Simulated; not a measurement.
# Ge4Ca2Be4, PBE: a self-consistent calculation at fixed positions

Program: an electronic-structure code (development build), plane waves with its own PAW datasets. The cell matches entry 7222659 of the Crystallography Open Database, at 1.036 times its volume per atom.

## Input

Lengths are in Å, energies in eV and positions fractional. Keys for the starting density, mixing and convergence are left out.

```yaml
crystal:
  lattice:
    - [4.068124, 0.0, 0.0]
    - [0.0, 4.068124, 0.0]
    - [0.0, 0.0, 10.038754]
  atoms:
    - { symbol: Ge, position: [0.25, 0.25, 0.368] }
    - { symbol: Ge, position: [0.75, 0.75, 0.632] }
    - { symbol: Ca, position: [0.25, 0.25, 0.749] }
    - { symbol: Ca, position: [0.75, 0.75, 0.251] }
    - { symbol: Be, position: [0.25, 0.25, 0.108] }
    - { symbol: Be, position: [0.75, 0.75, 0.892] }
    - { symbol: Ge, position: [0.75, 0.25, 0.0] }
    - { symbol: Ge, position: [0.25, 0.75, 0.0] }
    - { symbol: Be, position: [0.75, 0.25, 0.5] }
    - { symbol: Be, position: [0.25, 0.75, 0.5] }
kpoints:
  mp_grid: { grid: [5, 5, 2], shift: [0.0, 0.0, 0.0] }
magnetization:
  spin_polarized: false
scf:
  occupations: { method: fermi_dirac }
  lower_state_search: "off"
hamiltonian:
  pseudopotentials: { kind: paw }
  xc: pbe
basis:
  ecutwfc: 420
```

## Result

- Free energy: -21186.7969 eV per cell, -2118.6797 eV per atom (its zero depends on the PAW datasets)
- Energy extrapolated to zero smearing: -21186.7615 eV per cell
- Valence electrons: 84
- k-points at the start of the run: 12
- Spin: not polarised

Electrons near each atom are the smooth valence density's integral over a sphere (radii in Å: Ge 1.40, Ca 1.40, Be 1.31). The spheres may overlap, only waves up to 11 Å⁻¹ are summed, and the values aren't ionic charges.

| Atom | Electrons |
|---|---|
| Ge 1 | 13.08 |
| Ge 2 | 13.08 |
| Ca 3 | 8.53 |
| Ca 4 | 8.53 |
| Be 5 | 2.06 |
| Be 6 | 2.06 |
| Ge 7 | 13.20 |
| Ge 8 | 13.20 |
| Be 9 | 1.80 |
| Be 10 | 1.80 |

Long-wave Fourier components of the smooth valence density, as its integral over the cell times exp(-iG·r), in electrons:

| h k l | d, Å | Re | Im |
|---|---|---|---|
| 0 0 1 | 10.039 | 7.79 | 0.00 |
| 0 0 2 | 5.019 | 9.50 | 0.00 |
| 0 1 1 | 3.770 | -4.07 | 0.00 |
| 0 1 -1 | 3.770 | 4.07 | 0.00 |
| 1 0 1 | 3.770 | -4.07 | 0.00 |
| 1 0 -1 | 3.770 | 4.07 | 0.00 |
| 0 0 3 | 3.346 | 35.0 | 0.00 |
| 0 1 2 | 3.160 | 18.4 | 0.00 |
| 0 1 -2 | 3.160 | -18.4 | 0.00 |
| 1 0 2 | 3.160 | 18.4 | 0.00 |
| 1 0 -2 | 3.160 | -18.4 | 0.00 |
| 1 1 0 | 2.877 | -10.7 | 0.00 |
| 1 -1 0 | 2.877 | 10.7 | 0.00 |
| 1 1 1 | 2.765 | 29.5 | 0.00 |

This state isn't known to be the ground state.
